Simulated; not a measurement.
# O3VSm, HSE06: a self-consistent calculation at fixed positions

Program: an electronic-structure code (development build), plane waves with its own PAW datasets. The cell matches entry 4124860 of the Crystallography Open Database, at 1.043 times its volume per atom.

## Input

Lengths are in Å, energies in eV and positions fractional. Keys for the starting density, mixing and convergence are left out.

```yaml
crystal:
  lattice:
    - [3.94449099, 0.0, 0.0]
    - [0.0, 3.94449099, 0.0]
    - [0.0, 0.0, 3.94449099]
  atoms:
    - { symbol: O, position: [0.5, 0.5, 0.0] }
    - { symbol: O, position: [0.0, 0.5, 0.5] }
    - { symbol: O, position: [0.5, 0.0, 0.5] }
    - { symbol: V, position: [0.5, 0.5, 0.5], spin: 2.0 }
    - { symbol: Sm, position: [0.0, 0.0, 0.0], spin: 5.0 }
kpoints:
  mp_grid: { grid: [5, 5, 5], shift: [0, 0, 0] }
magnetization:
  spin_polarized: true
scf:
  occupations: { method: fermi_dirac }
hamiltonian:
  pseudopotentials: { kind: paw }
  xc: hse06
basis:
  ecutwfc: 420
```

## Result

- Free energy: -12866.1194 eV per cell, -2573.2239 eV per atom (its zero depends on the PAW datasets)
- Energy extrapolated to zero smearing: -12866.0835 eV per cell
- Valence electrons: 47
- k-points at the start of the run: 10
- Spin: collinear
- Total spin moment of the cell: about 7.0 μB

Electrons near each atom are the smooth valence density's integral over a sphere (radii in Å: O 0.95, V 1.40, Sm 1.40). The spheres may overlap, only waves up to 11 Å⁻¹ are summed, and the values aren't ionic charges. The spin moments are the program's own, from other spheres that don't overlap.

| Atom | Electrons | Spin moment, μB |
|---|---|---|
| O 1 | 5.75 | -0.02 |
| O 2 | 5.75 | -0.04 |
| O 3 | 5.75 | -0.01 |
| V 4 | 13.04 | 1.25 |
| Sm 5 | 13.47 | 5.38 |

Long-wave Fourier components of the smooth valence density, as the integral over the cell of the density times exp(-iG·r), in electrons:

| h k l | d, Å | Re | Im |
|---|---|---|---|
| 0 0 1 | 3.945 | -4.08 | 0.00 |
| 0 1 0 | 3.945 | -4.08 | 0.00 |
| 1 0 0 | 3.945 | -4.08 | 0.00 |
| 0 1 1 | 2.789 | 11.5 | 0.00 |
| 0 1 -1 | 2.789 | 11.5 | 0.00 |
| 1 0 1 | 2.789 | 11.4 | 0.00 |
| 1 0 -1 | 2.789 | 11.6 | 0.00 |
| 1 1 0 | 2.789 | 11.5 | 0.00 |
| 1 -1 0 | 2.789 | 11.5 | 0.00 |
| 1 1 1 | 2.277 | 10.6 | 0.00 |
| 1 1 -1 | 2.277 | 10.5 | 0.00 |
| 1 -1 1 | 2.277 | 10.6 | 0.00 |
| 1 -1 -1 | 2.277 | 10.5 | 0.00 |
| 0 0 2 | 1.972 | 19.5 | 0.00 |

This state isn't known to be the ground state. A hybrid can settle in a wrong state on a partly filled d or f shell, so these values are doubtful.
